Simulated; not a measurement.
# SiIr2, r2SCAN: a self-consistent calculation at fixed positions

Program: an electronic-structure code (development build), plane waves with its own PAW datasets. The system is an isolated atom, molecule or cluster in a periodic box.

## Input

Lengths are in Å, energies in eV and positions fractional. Keys for the starting density, mixing and convergence are left out.

```yaml
crystal:
  lattice:
    - [14.735853, 0.0, 0.0]
    - [0.0, 13.50148, 0.0]
    - [0.0, 0.0, 13.529177]
  atoms:
    - { symbol: Si, position: [0.500917502, 0.433345303, 0.439596375] }
    - { symbol: Ir, position: [0.396752842, 0.433025981, 0.567860542] }
    - { symbol: Ir, position: [0.603247158, 0.566974019, 0.432139458] }
kpoints:
  mp_grid: { grid: [1, 1, 1], shift: [0.0, 0.0, 0.0] }
magnetization:
  spin_polarized: false
scf:
  occupations: { method: gaussian, width: 0.0837 }
  lower_state_search: "off"
hamiltonian:
  pseudopotentials: { kind: paw }
  xc: r2scan
total_charge: 1
basis:
  ecutwfc: 500
```

## Result

- Free energy: -24517.3937 eV per cell, -8172.4646 eV per atom (its zero depends on the PAW datasets)
- Energy extrapolated to zero smearing: -24517.3637 eV per cell
- Valence electrons: 37
- k-points at the start of the run: 1
- Spin: not polarised

Electrons near each atom are the smooth valence density's integral over a sphere (radii in Å: Si 1.40, Ir 1.40). The spheres may overlap, only waves up to 11 Å⁻¹ are summed, and the values aren't ionic charges.

| Atom | Electrons |
|---|---|
| Si 1 | 3.13 |
| Ir 2 | 15.54 |
| Ir 3 | 15.52 |

Long-wave Fourier components of the smooth valence density, as its integral over the cell times exp(-iG·r), in electrons:

| h k l | d, Å | Re | Im |
|---|---|---|---|
| 1 0 0 | 14.736 | -29.6 | 0.02 |
| 0 0 1 | 13.529 | -32.8 | -1.34 |
| 0 1 0 | 13.502 | -32.8 | -1.48 |
| 1 0 1 | 9.966 | 34.0 | 1.27 |
| 1 0 -1 | 9.966 | 18.5 | -1.21 |
| 1 1 0 | 9.955 | 18.6 | 1.31 |
| 1 -1 0 | 9.955 | 33.9 | -1.43 |
| 0 1 1 | 9.557 | 33.9 | 2.50 |
| 0 1 -1 | 9.557 | 24.4 | 0.13 |
| 1 1 1 | 8.018 | -27.0 | -2.30 |
| 1 1 -1 | 8.018 | -5.86 | -0.11 |
| 1 -1 1 | 8.018 | -33.3 | 0.15 |
| 1 -1 -1 | 8.018 | -26.8 | 2.32 |
| 2 0 0 | 7.368 | 11.6 | -0.03 |

This state isn't known to be the ground state.
